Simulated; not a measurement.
# Cs2Ag2Cl4, r2SCAN: a self-consistent calculation at fixed positions

Program: an electronic-structure code (development build), plane waves with its own PAW datasets. The cell is a known structure type with other elements put in, then strained and with its atoms displaced. It was generated, and needn't be a real material. It carries a charge of -2 e.

## Input

Lengths are in Å, energies in eV and positions fractional. Keys for the starting density, mixing and convergence are left out.

```yaml
crystal:
  lattice:
    - [0.013792, 4.379316, 0.082805]
    - [9.564121, -2.159673, -0.017544]
    - [-0.014264, -0.107628, -5.658802]
  atoms:
    - { symbol: Cs, position: [0.587938, 0.197824, 0.720336] }
    - { symbol: Cs, position: [0.375387, 0.835868, 0.29607] }
    - { symbol: Ag, position: [0.209842, 0.427493, 0.262897] }
    - { symbol: Ag, position: [0.811347, 0.601492, 0.752237] }
    - { symbol: Cl, position: [0.916837, 0.855376, 0.780715] }
    - { symbol: Cl, position: [0.094253, 0.168448, 0.303275] }
    - { symbol: Cl, position: [0.190724, 0.43378, 0.765037] }
    - { symbol: Cl, position: [0.77871, 0.537959, 0.225074] }
kpoints:
  mp_grid: { grid: [4, 2, 3], shift: [0.0, 0.0, 0.0] }
magnetization:
  spin_polarized: false
scf:
  occupations: { method: cold, width: 0.0281 }
  lower_state_search: "off"
hamiltonian:
  pseudopotentials: { kind: paw }
  xc: r2scan
total_charge: -2
basis:
  ecutwfc: 500
```

## Result

- Free energy: -30906.8013 eV per cell, -3863.3502 eV per atom (its zero depends on the PAW datasets)
- Energy extrapolated to zero smearing: -30906.8015 eV per cell
- Valence electrons: 86
- k-points at the start of the run: 14
- Spin: not polarised

Electrons near each atom are the smooth valence density's integral over a sphere (radii in Å: Cs 1.40, Ag 1.40, Cl 1.28). The spheres may overlap, only waves up to 11 Å⁻¹ are summed, and the values aren't ionic charges.

| Atom | Electrons |
|---|---|
| Cs 1 | 6.78 |
| Cs 2 | 6.75 |
| Ag 3 | 18.19 |
| Ag 4 | 18.13 |
| Cl 5 | 6.30 |
| Cl 6 | 6.32 |
| Cl 7 | 6.34 |
| Cl 8 | 6.37 |

Long-wave Fourier components of the smooth valence density, as the integral over the cell of the density times exp(-iG·r), in electrons:

| h k l | d, Å | Re | Im |
|---|---|---|---|
| 0 1 0 | 9.571 | -29.6 | 0.53 |
| 0 0 1 | 5.656 | -3.48 | 0.62 |
| 0 1 -1 | 4.879 | 10.4 | 1.23 |
| 0 1 1 | 4.859 | -13.7 | 4.14 |
| 0 2 0 | 4.785 | 11.7 | 0.91 |
| 1 0 0 | 4.272 | 13.2 | -1.58 |
| 1 -1 0 | 4.261 | 8.08 | -1.39 |
| 0 2 -1 | 3.662 | -15.8 | 6.23 |
| 0 2 1 | 3.644 | 19.7 | -5.24 |
| 1 1 0 | 3.620 | -24.1 | 2.44 |
| 1 -2 0 | 3.599 | -21.2 | -1.80 |
| 1 0 -1 | 3.473 | 28.2 | 0.89 |
| 1 -1 -1 | 3.463 | -24.3 | -3.83 |
| 1 0 1 | 3.348 | -25.6 | 5.19 |

This state isn't known to be the ground state.
